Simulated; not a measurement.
# K3Sb, a composed functional: a self-consistent calculation at fixed positions

Program: an electronic-structure code (development build), plane waves with its own PAW datasets. The cell is strained, with displaced atoms. It was generated, and needn't be a real material.

## Input

Lengths are in Å, energies in eV and positions fractional. Keys for the starting density, mixing and convergence are left out.

```yaml
crystal:
  lattice:
    - [-0.01945, 4.116697, 4.145808]
    - [4.227329, -0.113632, 4.23999]
    - [4.187674, 4.171224, -0.073976]
  atoms:
    - { symbol: K, position: [0.478591, 0.51416, 0.50299] }
    - { symbol: K, position: [0.761015, 0.790305, 0.730635] }
    - { symbol: Sb, position: [0.949703, 0.99213, 0.01692] }
    - { symbol: K, position: [0.232769, 0.275462, 0.234881] }
kpoints:
  mp_grid: { grid: [2, 2, 2], shift: [0, 0, 0] }
magnetization:
  spin_polarized: false
scf:
  occupations: { method: methfessel_paxton, width: 0.0317 }
hamiltonian:
  pseudopotentials: { kind: paw }
  xc:
    exchange: pbe
    correlation: pbe
    exx: { coeff: 0.34, omega: 0.157 }
basis:
  ecutwfc: 420
```

## Result

The hybrid ran on the mesh above. Its free energy and density were then corrected to a 4×4×4 mesh, by adding the change that a PBE run showed between the two meshes.

- Free energy: -11108.9978 eV per cell, -2777.2494 eV per atom (its zero depends on the PAW datasets)
- Valence electrons: 42
- k-points at the start of the run: 8
- Spin: not polarised

Electrons near each atom are the smooth valence density's integral over a sphere (radii in Å: K 1.40, Sb 1.40). The spheres may overlap, only waves up to 11 Å⁻¹ are summed, and the values aren't ionic charges.

| Atom | Electrons |
|---|---|
| K 1 | 7.82 |
| K 2 | 7.86 |
| Sb 3 | 13.09 |
| K 4 | 7.85 |

Long-wave Fourier components of the smooth valence density, as its integral over the cell times exp(-iG·r), in electrons:

| h k l | d, Å | Re | Im |
|---|---|---|---|
| 0 1 0 | 4.963 | 6.18 | 1.10 |
| 0 0 1 | 4.901 | 5.25 | -1.21 |
| 1 0 0 | 4.818 | 6.11 | 2.93 |
| 1 1 1 | 4.788 | 3.39 | 3.09 |
| 1 1 0 | 4.227 | 4.51 | 6.67 |
| 0 1 1 | 4.217 | 4.93 | -0.08 |
| 1 0 1 | 4.198 | 4.75 | 1.46 |
| 0 1 -1 | 3.040 | 23.5 | -2.12 |
| 1 -1 0 | 2.996 | 23.1 | 5.68 |
| 1 2 1 | 2.992 | 22.8 | -0.42 |
| 1 0 -1 | 2.979 | 22.8 | 3.47 |
| 1 1 2 | 2.955 | 23.4 | 1.67 |
| 2 1 1 | 2.921 | 21.6 | 4.89 |
| 1 2 0 | 2.582 | 1.13 | 3.85 |

This state isn't known to be the ground state.
